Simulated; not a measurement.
# BaBr, PBE: a self-consistent calculation at fixed positions

Program: an electronic-structure code (development build), plane waves with its own PAW datasets. The cell is a known structure type with other elements put in, at an estimated volume. It was generated, and needn't be a real material.

## Input

Lengths are in Å, energies in eV and positions fractional. Keys for the starting density, mixing and convergence are left out.

```yaml
crystal:
  lattice:
    - [4.125825, 0.0, 0.0]
    - [0.0, 4.125825, 0.0]
    - [0.0, 0.0, 4.125825]
  atoms:
    - { symbol: Ba, position: [0.0, 0.0, 0.0] }
    - { symbol: Br, position: [0.5, 0.5, 0.5] }
kpoints:
  mp_grid: { grid: [4, 4, 4], shift: [0.5, 0.5, 0.5] }
magnetization:
  spin_polarized: false
scf:
  occupations: { method: cold, width: 0.1065 }
  lower_state_search: "off"
hamiltonian:
  pseudopotentials: { kind: paw }
  xc: pbe
basis:
  ecutwfc: 420
```

## Result

- Free energy: -8735.3945 eV per cell, -4367.6973 eV per atom (its zero depends on the PAW datasets)
- Energy extrapolated to zero smearing: -8735.3865 eV per cell
- Valence electrons: 17
- k-points at the start of the run: 4
- Spin: not polarised

Electrons near each atom are the smooth valence density's integral over a sphere (radii in Å: Ba 1.40, Br 1.40). The spheres may overlap, only waves up to 11 Å⁻¹ are summed, and the values aren't ionic charges.

| Atom | Electrons |
|---|---|
| Ba 1 | 7.41 |
| Br 2 | 6.07 |

Long-wave Fourier components of the smooth valence density, as its integral over the cell times exp(-iG·r), in electrons:

| h k l | d, Å | Re | Im |
|---|---|---|---|
| 0 0 1 | 4.126 | 0.96 | 0.00 |
| 0 1 0 | 4.126 | 0.96 | 0.00 |
| 1 0 0 | 4.126 | 0.96 | 0.00 |
| 0 1 1 | 2.917 | 5.93 | 0.00 |
| 0 1 -1 | 2.917 | 5.93 | 0.00 |
| 1 0 1 | 2.917 | 5.93 | 0.00 |
| 1 0 -1 | 2.917 | 5.93 | 0.00 |
| 1 1 0 | 2.917 | 5.93 | 0.00 |
| 1 -1 0 | 2.917 | 5.93 | 0.00 |
| 1 1 1 | 2.382 | 0.34 | 0.00 |
| 1 1 -1 | 2.382 | 0.34 | 0.00 |
| 1 -1 1 | 2.382 | 0.34 | 0.00 |
| 1 -1 -1 | 2.382 | 0.34 | 0.00 |
| 0 0 2 | 2.063 | 2.08 | 0.00 |

This state isn't known to be the ground state.
